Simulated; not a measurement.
# As2W2F8, a composed functional: a self-consistent calculation at fixed positions

Program: an electronic-structure code (development build), plane waves with its own PAW datasets. The cell is a known structure type with other elements put in, at an estimated volume. It was generated, and needn't be a real material.

## Input

Lengths are in Å, energies in eV and positions fractional. Keys for the starting density, mixing and convergence are left out.

```yaml
crystal:
  lattice:
    - [5.08279629, 0.0, 0.0]
    - [0.0, 6.15109252, 0.0]
    - [-0.07753002, 0.0, 5.35174357]
  atoms:
    - { symbol: As, position: [0.5, 0.6742, 0.25] }
    - { symbol: As, position: [0.5, 0.3258, 0.75] }
    - { symbol: W, position: [0.0, 0.1819, 0.25] }
    - { symbol: W, position: [0.0, 0.8181, 0.75] }
    - { symbol: F, position: [0.216, 0.107, 0.937] }
    - { symbol: F, position: [0.784, 0.107, 0.563] }
    - { symbol: F, position: [0.784, 0.893, 0.063] }
    - { symbol: F, position: [0.216, 0.893, 0.437] }
    - { symbol: F, position: [0.256, 0.3766, 0.397] }
    - { symbol: F, position: [0.744, 0.3766, 0.103] }
    - { symbol: F, position: [0.744, 0.6234, 0.603] }
    - { symbol: F, position: [0.256, 0.6234, 0.897] }
kpoints:
  mp_grid: { grid: [4, 3, 4], shift: [0.5, 0.0, 0.0] }
magnetization:
  spin_polarized: false
scf:
  occupations: { method: fermi_dirac }
  lower_state_search: "off"
hamiltonian:
  pseudopotentials: { kind: paw }
  xc: { exchange: rpw86, correlation: none }
basis:
  ecutwfc: 420
```

## Result

- Free energy: -36803.8083 eV per cell, -3066.9840 eV per atom (its zero depends on the PAW datasets)
- Energy extrapolated to zero smearing: -36803.5248 eV per cell
- Valence electrons: 114
- k-points at the start of the run: 16
- Spin: not polarised

Electrons near each atom are the smooth valence density's integral over a sphere (radii in Å: As 1.40, W 1.40, F 0.96). The spheres may overlap, only waves up to 11 Å⁻¹ are summed, and the values aren't ionic charges.

| Atom | Electrons |
|---|---|
| As 1 | 13.70 |
| As 2 | 13.70 |
| W 3 | 12.62 |
| W 4 | 12.62 |
| F 5 | 6.73 |
| F 6 | 6.73 |
| F 7 | 6.73 |
| F 8 | 6.73 |
| F 9 | 6.75 |
| F 10 | 6.75 |
| F 11 | 6.75 |
| F 12 | 6.75 |

Long-wave Fourier components of the smooth valence density, as its integral over the cell times exp(-iG·r), in electrons:

| h k l | d, Å | Re | Im |
|---|---|---|---|
| 0 1 0 | 6.151 | -0.80 | 0.00 |
| 1 0 0 | 5.082 | 0.56 | 0.00 |
| 0 1 1 | 4.037 | -0.78 | 0.00 |
| 0 1 -1 | 4.037 | 0.78 | 0.00 |
| 1 1 0 | 3.918 | 22.8 | 0.00 |
| 1 -1 0 | 3.918 | 22.8 | 0.00 |
| 1 1 -1 | 3.178 | 30.9 | 0.00 |
| 1 -1 -1 | 3.178 | -30.9 | 0.00 |
| 1 1 1 | 3.145 | -30.7 | 0.00 |
| 1 -1 1 | 3.145 | 30.7 | 0.00 |
| 0 2 0 | 3.075 | -16.1 | 0.00 |
| 0 0 2 | 2.676 | -11.4 | 0.00 |
| 0 2 1 | 2.667 | -4.62 | 0.00 |
| 0 2 -1 | 2.667 | 4.62 | 0.00 |

This state isn't known to be the ground state.
